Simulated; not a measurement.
# SnPt, a composed functional: a self-consistent calculation at fixed positions

Program: an electronic-structure code (development build), plane waves with its own PAW datasets. The cell is a crystal's, with a point defect. It was generated, and needn't be a real material.

## Input

Lengths are in Å, energies in eV and positions fractional. Keys for the starting density, mixing and convergence are left out.

```yaml
crystal:
  lattice:
    - [0.001625, 3.208538, 3.190657]
    - [3.230083, -0.012182, 3.204463]
    - [3.219727, 3.211988, -0.001825]
  atoms:
    - { symbol: Sn, position: [0.991415, 0.985915, 0.007865] }
    - { symbol: Pt, position: [0.526921, 0.501478, 0.507203] }
kpoints:
  mp_grid: { grid: [5, 5, 5], shift: [0.0, 0.0, 0.5] }
magnetization:
  spin_polarized: false
scf:
  occupations: { method: fermi_dirac }
  lower_state_search: "off"
hamiltonian:
  pseudopotentials: { kind: paw }
  xc: { exchange: r2scan, correlation: pbesol }
basis:
  ecutwfc: 500
```

## Result

- Free energy: -18596.5417 eV per cell, -9298.2708 eV per atom (its zero depends on the PAW datasets)
- Energy extrapolated to zero smearing: -18596.5224 eV per cell
- Valence electrons: 32
- k-points at the start of the run: 63
- Spin: not polarised

Electrons near each atom are the smooth valence density's integral over a sphere (radii in Å: Sn 1.40, Pt 1.40). The spheres may overlap, only waves up to 11 Å⁻¹ are summed, and the values aren't ionic charges.

| Atom | Electrons |
|---|---|
| Sn 1 | 11.85 |
| Pt 2 | 16.68 |

Long-wave Fourier components of the smooth valence density, as its integral over the cell times exp(-iG·r), in electrons:

| h k l | d, Å | Re | Im |
|---|---|---|---|
| 0 1 0 | 3.724 | -3.49 | 0.97 |
| 0 0 1 | 3.708 | -3.44 | 0.12 |
| 1 1 1 | 3.705 | -3.15 | 3.77 |
| 1 0 0 | 3.703 | -3.26 | 2.70 |
| 0 1 1 | 3.224 | 20.1 | -0.31 |
| 1 0 1 | 3.216 | 19.8 | -2.45 |
| 1 1 0 | 3.198 | 19.7 | -0.89 |
| 1 -1 0 | 2.280 | 14.0 | -1.48 |
| 1 2 1 | 2.275 | 13.7 | -0.73 |
| 1 1 2 | 2.274 | 13.8 | -1.84 |
| 0 1 -1 | 2.273 | 14.0 | 1.12 |
| 1 0 -1 | 2.266 | 13.9 | -0.35 |
| 2 1 1 | 2.262 | 13.3 | -2.13 |
| 0 2 1 | 1.947 | -1.04 | 1.04 |

This state isn't known to be the ground state.
